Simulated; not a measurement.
# O3PbTi, r2SCAN +U: a self-consistent calculation at fixed positions

Program: an electronic-structure code (development build), plane waves with its own PAW datasets. The cell is strained, with displaced atoms. It was generated, and needn't be a real material.

## Input

Lengths are in Å, energies in eV and positions fractional. Keys for the starting density, mixing and convergence are left out.

```yaml
crystal:
  lattice:
    - [3.9535436, -0.00965291, -0.00844296]
    - [-0.00965291, 3.98958978, -0.00938124]
    - [-0.00894233, -0.0099361, 4.20371842]
  atoms:
    - { symbol: O, position: [0.49817847, 0.9951321, 0.61041205] }
    - { symbol: O, position: [0.00359618, 0.49885259, 0.6174992] }
    - { symbol: O, position: [0.49431293, 0.50377961, 0.13476093] }
    - { symbol: Pb, position: [0.9979001, 0.99288942, 0.00388986] }
    - { symbol: Ti, position: [0.4987315, 0.49553161, 0.526688] }
kpoints:
  mp_grid: { grid: [5, 5, 4], shift: [0.0, 0.0, 0.0] }
magnetization:
  spin_polarized: true
scf:
  occupations: { method: fermi_dirac }
hamiltonian:
  pseudopotentials: { kind: paw }
  xc: r2scan
  hubbard:
    projectors: all-electron-ortho-atomic
    sites: [{ species: Ti, l: d, u_eff: 5.3 }]
basis:
  ecutwfc: 500
```

## Result

- Free energy: -16131.2250 eV per cell, -3226.2450 eV per atom (its zero depends on the PAW datasets)
- Energy extrapolated to zero smearing: -16131.2250 eV per cell
- Valence electrons: 44
- k-points at the start of the run: 51
- Spin: collinear, with every site's spin moment under 0.01 μB

Electrons near each atom are the smooth valence density's integral over a sphere (radii in Å: O 0.95, Pb 1.40, Ti 1.40). The spheres may overlap, only waves up to 11 Å⁻¹ are summed, and the values aren't ionic charges.

| Atom | Electrons |
|---|---|
| O 1 | 5.73 |
| O 2 | 5.74 |
| O 3 | 5.83 |
| Pb 4 | 11.78 |
| Ti 5 | 12.09 |

Eigenvalues of the Hubbard occupation matrices (spin up; spin down):

- Ti 5 3d: 0.11 0.18 0.19 0.25 0.31; 0.11 0.18 0.19 0.25 0.31

Long-wave Fourier components of the smooth valence density, as the integral over the cell of the density times exp(-iG·r), in electrons:

| h k l | d, Å | Re | Im |
|---|---|---|---|
| 0 0 1 | 4.204 | -3.43 | 4.15 |
| 0 1 0 | 3.990 | -4.26 | 0.42 |
| 1 0 0 | 3.954 | -4.25 | -0.31 |
| 0 1 -1 | 2.901 | 10.9 | -1.36 |
| 0 1 1 | 2.887 | 10.9 | 2.33 |
| 1 0 -1 | 2.886 | 11.1 | -1.98 |
| 1 0 1 | 2.874 | 11.1 | 2.30 |
| 1 -1 0 | 2.815 | 9.30 | 0.13 |
| 1 1 0 | 2.801 | 9.26 | 0.58 |
| 1 -1 1 | 2.339 | 8.01 | -6.96 |
| 1 -1 -1 | 2.339 | 7.89 | 6.85 |
| 1 1 -1 | 2.338 | 7.88 | 7.12 |
| 1 1 1 | 2.324 | 7.94 | -6.64 |
| 0 0 2 | 2.102 | 9.87 | -11.7 |

This state isn't known to be the ground state.
